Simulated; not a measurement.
# Zr6Al2Co, BLYP: a self-consistent calculation at fixed positions

Program: an electronic-structure code (development build), plane waves with its own PAW datasets. The cell is a slab in vacuum. It was generated, and needn't be a real material.

## Input

Lengths are in Å, energies in eV and positions fractional. Keys for the starting density, mixing and convergence are left out.

```yaml
crystal:
  lattice:
    - [7.59188, 0.0, 0.0]
    - [-0.017223, 3.253944, 0.0]
    - [0.0, 0.0, 21.88070404]
  atoms:
    - { symbol: Zr, position: [0.81872, 0.593308, 0.47499901] }
    - { symbol: Zr, position: [0.309867, 0.521907, 0.61152987] }
    - { symbol: Zr, position: [0.224541, 0.471285, 0.39475909] }
    - { symbol: Al, position: [0.428604, 0.524874, 0.48562457] }
    - { symbol: Al, position: [0.92117, 0.592094, 0.59418265] }
    - { symbol: Co, position: [0.922494, 0.01087, 0.38847013] }
    - { symbol: Zr, position: [0.650131, 0.962811, 0.57038927] }
    - { symbol: Zr, position: [0.121861, 0.982298, 0.50962597] }
    - { symbol: Zr, position: [0.535012, 0.007457, 0.39191592] }
kpoints:
  mp_grid: { grid: [3, 6, 1], shift: [0.5, 0.5, 0.0] }
magnetization:
  spin_polarized: false
scf:
  occupations: { method: methfessel_paxton, width: 0.0387 }
  lower_state_search: "off"
hamiltonian:
  pseudopotentials: { kind: paw }
  xc: blyp
efield:
  axis: 3
  dipole_correction: true
basis:
  ecutwfc: 420
```

## Result

- Free energy: -31390.2663 eV per cell, -3487.8074 eV per atom (its zero depends on the PAW datasets)
- Energy extrapolated to zero smearing: -31390.2662 eV per cell
- Valence electrons: 95
- k-points at the start of the run: 9
- Spin: not polarised

Electrons near each atom are the smooth valence density's integral over a sphere (radii in Å: Zr 1.40, Al 1.40, Co 1.39). The spheres may overlap, only waves up to 11 Å⁻¹ are summed, and the values aren't ionic charges.

| Atom | Electrons |
|---|---|
| Zr 1 | 10.39 |
| Zr 2 | 10.04 |
| Zr 3 | 10.25 |
| Al 4 | 2.53 |
| Al 5 | 2.35 |
| Co 6 | 16.54 |
| Zr 7 | 10.26 |
| Zr 8 | 10.28 |
| Zr 9 | 10.17 |

Long-wave Fourier components of the smooth valence density, as its integral over the cell times exp(-iG·r), in electrons:

| h k l | d, Å | Re | Im |
|---|---|---|---|
| 0 0 1 | 21.881 | -79.9 | -12.7 |
| 0 0 2 | 10.940 | 42.7 | 18.5 |
| 1 0 0 | 7.592 | 7.57 | 0.65 |
| 0 0 3 | 7.294 | -1.83 | -14.8 |
| 1 0 1 | 7.172 | -3.57 | -9.48 |
| 1 0 -1 | 7.172 | -10.9 | 6.08 |
| 1 0 2 | 6.237 | 1.10 | 16.2 |
| 1 0 -2 | 6.237 | 11.4 | -8.31 |
| 0 0 4 | 5.470 | -24.8 | 3.78 |
| 1 0 3 | 5.260 | -1.45 | -17.1 |
| 1 0 -3 | 5.260 | -8.85 | 6.26 |
| 1 0 4 | 4.438 | 4.29 | 11.3 |
| 1 0 -4 | 4.438 | 4.91 | -2.02 |
| 0 0 5 | 4.376 | 29.3 | 8.57 |

This state isn't known to be the ground state.
